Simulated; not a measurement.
# Fe2B2O6, r2SCAN: a self-consistent calculation at fixed positions

Program: an electronic-structure code (development build), plane waves with its own PAW datasets. The cell is strained, with displaced atoms. It was generated, and needn't be a real material.

## Input

Lengths are in Å, energies in eV and positions fractional. Keys for the starting density, mixing and convergence are left out.

```yaml
crystal:
  lattice:
    - [4.591394, 0.031879, -0.037024]
    - [-2.268089, 3.955016, 0.071155]
    - [-0.057057, -2.583842, 4.910137]
  atoms:
    - { symbol: Fe, position: [0.996026, 0.99812, 0.004895] }
    - { symbol: Fe, position: [0.492958, 0.013756, 0.505816] }
    - { symbol: B, position: [0.255196, 0.495849, 0.734109] }
    - { symbol: B, position: [0.737482, 0.492868, 0.238936] }
    - { symbol: O, position: [0.56524, 0.52072, 0.750384] }
    - { symbol: O, position: [0.266219, 0.830656, 0.755124] }
    - { symbol: O, position: [0.977654, 0.220238, 0.755728] }
    - { symbol: O, position: [0.457926, 0.506043, 0.257696] }
    - { symbol: O, position: [0.750462, 0.210344, 0.240503] }
    - { symbol: O, position: [0.051495, 0.789865, 0.238281] }
kpoints:
  mp_grid: { grid: [5, 5, 4], shift: [0.5, 0.5, 0.0] }
magnetization:
  spin_polarized: false
scf:
  occupations: { method: fermi_dirac }
  lower_state_search: "off"
hamiltonian:
  pseudopotentials: { kind: paw }
  xc: r2scan
basis:
  ecutwfc: 500
```

## Result

- Free energy: -12697.8509 eV per cell, -1269.7851 eV per atom (its zero depends on the PAW datasets)
- Energy extrapolated to zero smearing: -12697.6970 eV per cell
- Valence electrons: 74
- k-points at the start of the run: 51
- Spin: not polarised

Electrons near each atom are the smooth valence density's integral over a sphere (radii in Å: Fe 1.40, B 1.15, O 0.95). The spheres may overlap, only waves up to 11 Å⁻¹ are summed, and the values aren't ionic charges.

| Atom | Electrons |
|---|---|
| Fe 1 | 15.92 |
| Fe 2 | 15.76 |
| B 3 | 5.21 |
| B 4 | 5.65 |
| O 5 | 5.89 |
| O 6 | 5.81 |
| O 7 | 5.91 |
| O 8 | 5.91 |
| O 9 | 5.92 |
| O 10 | 5.85 |

Long-wave Fourier components of the smooth valence density, as the integral over the cell of the density times exp(-iG·r), in electrons:

| h k l | d, Å | Re | Im |
|---|---|---|---|
| 0 0 1 | 4.944 | 0.79 | 0.08 |
| 1 0 0 | 3.860 | -0.41 | -0.41 |
| 1 -1 0 | 3.843 | 0.27 | -2.09 |
| 0 1 -1 | 3.810 | 0.50 | 0.23 |
| 0 1 0 | 3.539 | 17.4 | -0.74 |
| 1 0 -1 | 3.521 | 17.9 | 1.95 |
| 1 -1 1 | 3.448 | 16.9 | 1.36 |
| 1 -1 -1 | 2.740 | 25.9 | 1.15 |
| 1 0 1 | 2.718 | 27.5 | 0.28 |
| 0 1 -2 | 2.675 | 26.2 | 0.76 |
| 0 0 2 | 2.472 | -4.84 | -1.75 |
| 0 1 1 | 2.407 | 0.49 | 1.75 |
| 1 0 -2 | 2.383 | -0.20 | 0.42 |
| 1 -1 2 | 2.342 | -0.80 | 0.00 |

This state isn't known to be the ground state. Spin polarisation was switched off, and a magnetic state may lie much lower.
